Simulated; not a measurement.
# Ca2Ru2Se6, PBE: a self-consistent calculation at fixed positions

Program: an electronic-structure code (development build), plane waves with its own PAW datasets. The cell is a known structure type with other elements put in, then strained and with its atoms displaced. It was generated, and needn't be a real material.

## Input

Lengths are in Å, energies in eV and positions fractional. Keys for the starting density, mixing and convergence are left out.

```yaml
crystal:
  lattice:
    - [3.948829, -0.071418, -0.033373]
    - [2.086412, -6.035565, 0.092562]
    - [0.077444, 0.161662, -9.422706]
  atoms:
    - { symbol: Ca, position: [0.779016, 0.523434, 0.728232] }
    - { symbol: Ca, position: [0.25916, 0.488365, 0.235417] }
    - { symbol: Ru, position: [0.04376, 0.997928, 0.013042] }
    - { symbol: Ru, position: [0.98648, 0.990236, 0.474906] }
    - { symbol: Se, position: [0.137928, 0.818902, 0.744951] }
    - { symbol: Se, position: [0.914322, 0.171154, 0.228635] }
    - { symbol: Se, position: [0.465976, 0.257284, 0.553449] }
    - { symbol: Se, position: [0.566759, 0.793785, 0.065552] }
    - { symbol: Se, position: [0.566354, 0.718475, 0.437452] }
    - { symbol: Se, position: [0.382863, 0.248351, 0.936926] }
kpoints:
  mp_grid: { grid: [5, 3, 2], shift: [0.5, 0.5, 0.0] }
magnetization:
  spin_polarized: false
scf:
  occupations: { method: fermi_dirac }
  lower_state_search: "off"
hamiltonian:
  pseudopotentials: { kind: paw }
  xc: pbe
basis:
  ecutwfc: 420
```

## Result

- Free energy: -48210.5128 eV per cell, -4821.0513 eV per atom (its zero depends on the PAW datasets)
- Energy extrapolated to zero smearing: -48210.3731 eV per cell
- Valence electrons: 148
- k-points at the start of the run: 16
- Spin: not polarised

Electrons near each atom are the smooth valence density's integral over a sphere (radii in Å: Ca 1.40, Ru 1.40, Se 1.40). The spheres may overlap, only waves up to 11 Å⁻¹ are summed, and the values aren't ionic charges.

| Atom | Electrons |
|---|---|
| Ca 1 | 8.57 |
| Ca 2 | 8.50 |
| Ru 3 | 15.56 |
| Ru 4 | 15.09 |
| Se 5 | 15.08 |
| Se 6 | 15.31 |
| Se 7 | 15.09 |
| Se 8 | 15.36 |
| Se 9 | 15.06 |
| Se 10 | 15.00 |

Long-wave Fourier components of the smooth valence density, as its integral over the cell times exp(-iG·r), in electrons:

| h k l | d, Å | Re | Im |
|---|---|---|---|
| 0 0 1 | 9.417 | 0.83 | -4.50 |
| 0 1 0 | 5.994 | 24.8 | 1.23 |
| 0 1 -1 | 5.141 | 13.7 | 1.40 |
| 0 1 1 | 4.976 | 1.92 | -7.25 |
| 0 0 2 | 4.709 | 22.3 | -5.07 |
| 1 1 0 | 3.791 | 21.6 | -4.19 |
| 0 1 -2 | 3.769 | 25.1 | -1.22 |
| 1 0 0 | 3.708 | -2.09 | -6.22 |
| 0 1 2 | 3.640 | 22.7 | -3.06 |
| 1 1 1 | 3.523 | -21.6 | -7.51 |
| 1 1 -1 | 3.510 | 3.42 | -1.59 |
| 1 0 1 | 3.483 | 14.0 | -11.5 |
| 1 0 -1 | 3.418 | -6.75 | -6.96 |
| 0 0 3 | 3.139 | -4.05 | -8.81 |

This state isn't known to be the ground state.
